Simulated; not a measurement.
# MoYSr2O6, r2SCAN +U: a self-consistent calculation at fixed positions

Program: an electronic-structure code (development build), plane waves with its own PAW datasets. The cell is a known structure type with other elements put in, at an estimated volume. It was generated, and needn't be a real material.

## Input

Lengths are in Å, energies in eV and positions fractional. Keys for the starting density, mixing and convergence are left out.

```yaml
crystal:
  lattice:
    - [0.0, 4.23663844, 4.23663844]
    - [4.23663844, 0.0, 4.23663844]
    - [4.23663844, 4.23663844, 0.0]
  atoms:
    - { symbol: Mo, position: [0.0, 0.0, 0.0], spin: 1.0 }
    - { symbol: "Y", position: [0.5, 0.5, 0.5] }
    - { symbol: Sr, position: [0.25, 0.25, 0.25] }
    - { symbol: Sr, position: [0.75, 0.75, 0.75] }
    - { symbol: O, position: [0.763180353, 0.236819647, 0.236819647] }
    - { symbol: O, position: [0.236819647, 0.763180353, 0.763180353] }
    - { symbol: O, position: [0.236819647, 0.763180353, 0.236819647] }
    - { symbol: O, position: [0.763180353, 0.236819647, 0.763180353] }
    - { symbol: O, position: [0.236819647, 0.236819647, 0.763180353] }
    - { symbol: O, position: [0.763180353, 0.763180353, 0.236819647] }
kpoints:
  mp_grid: { grid: [4, 4, 4], shift: [0.0, 0.0, 0.0] }
magnetization:
  spin_polarized: true
scf:
  occupations: { method: gaussian, width: 0.0283 }
hamiltonian:
  pseudopotentials: { kind: paw }
  xc: r2scan
  hubbard:
    projectors: all-electron-ortho-atomic
    sites: [{ species: Mo, l: d, u_eff: 1.13 }]
basis:
  ecutwfc: 500
```

## Result

- Free energy: -19361.9602 eV per cell, -1936.1960 eV per atom (its zero depends on the PAW datasets)
- Energy extrapolated to zero smearing: -19361.9602 eV per cell
- Valence electrons: 81
- k-points at the start of the run: 36 (the crystal's symmetry wasn't imposed)
- Spin: collinear
- Total spin moment of the cell: about 1.0 μB

Electrons near each atom are the smooth valence density's integral over a sphere (radii in Å: Mo 1.40, Y 1.40, Sr 1.40, O 0.95). The spheres may overlap, only waves up to 11 Å⁻¹ are summed, and the values aren't ionic charges. The spin moments are the program's own, from other spheres that don't overlap.

| Atom | Electrons | Spin moment, μB |
|---|---|---|
| Mo 1 | 13.02 | 0.58 |
| Y 2 | 9.14 | 0.01 |
| Sr 3 | 7.90 | 0.00 |
| Sr 4 | 7.90 | 0.00 |
| O 5 | 5.71 | 0.00 |
| O 6 | 5.71 | 0.00 |
| O 7 | 5.71 | 0.00 |
| O 8 | 5.71 | 0.00 |
| O 9 | 5.71 | 0.00 |
| O 10 | 5.71 | 0.00 |

Eigenvalues of the Hubbard occupation matrices (spin up; spin down):

- Mo 1 4d: 0.36 0.36 0.40 0.40 0.93; 0.24 0.29 0.29 0.38 0.38

Long-wave Fourier components of the smooth valence density, as the integral over the cell of the density times exp(-iG·r), in electrons:

| h k l | d, Å | Re | Im |
|---|---|---|---|
| 0 0 1 | 4.892 | 5.47 | 0.00 |
| 0 1 0 | 4.892 | 5.44 | 0.00 |
| 1 0 0 | 4.892 | 5.47 | 0.00 |
| 1 1 1 | 4.892 | 5.47 | 0.00 |
| 0 1 1 | 4.237 | 15.1 | 0.00 |
| 1 0 1 | 4.237 | 15.1 | 0.00 |
| 1 1 0 | 4.237 | 15.1 | 0.00 |
| 0 1 -1 | 2.996 | 12.9 | 0.00 |
| 1 0 -1 | 2.996 | 13.1 | 0.00 |
| 1 1 2 | 2.996 | 13.1 | 0.00 |
| 1 2 1 | 2.996 | 12.9 | 0.00 |
| 1 -1 0 | 2.996 | 12.9 | 0.00 |
| 2 1 1 | 2.996 | 13.1 | 0.00 |
| 0 1 2 | 2.555 | 1.30 | 0.00 |

This state isn't known to be the ground state.
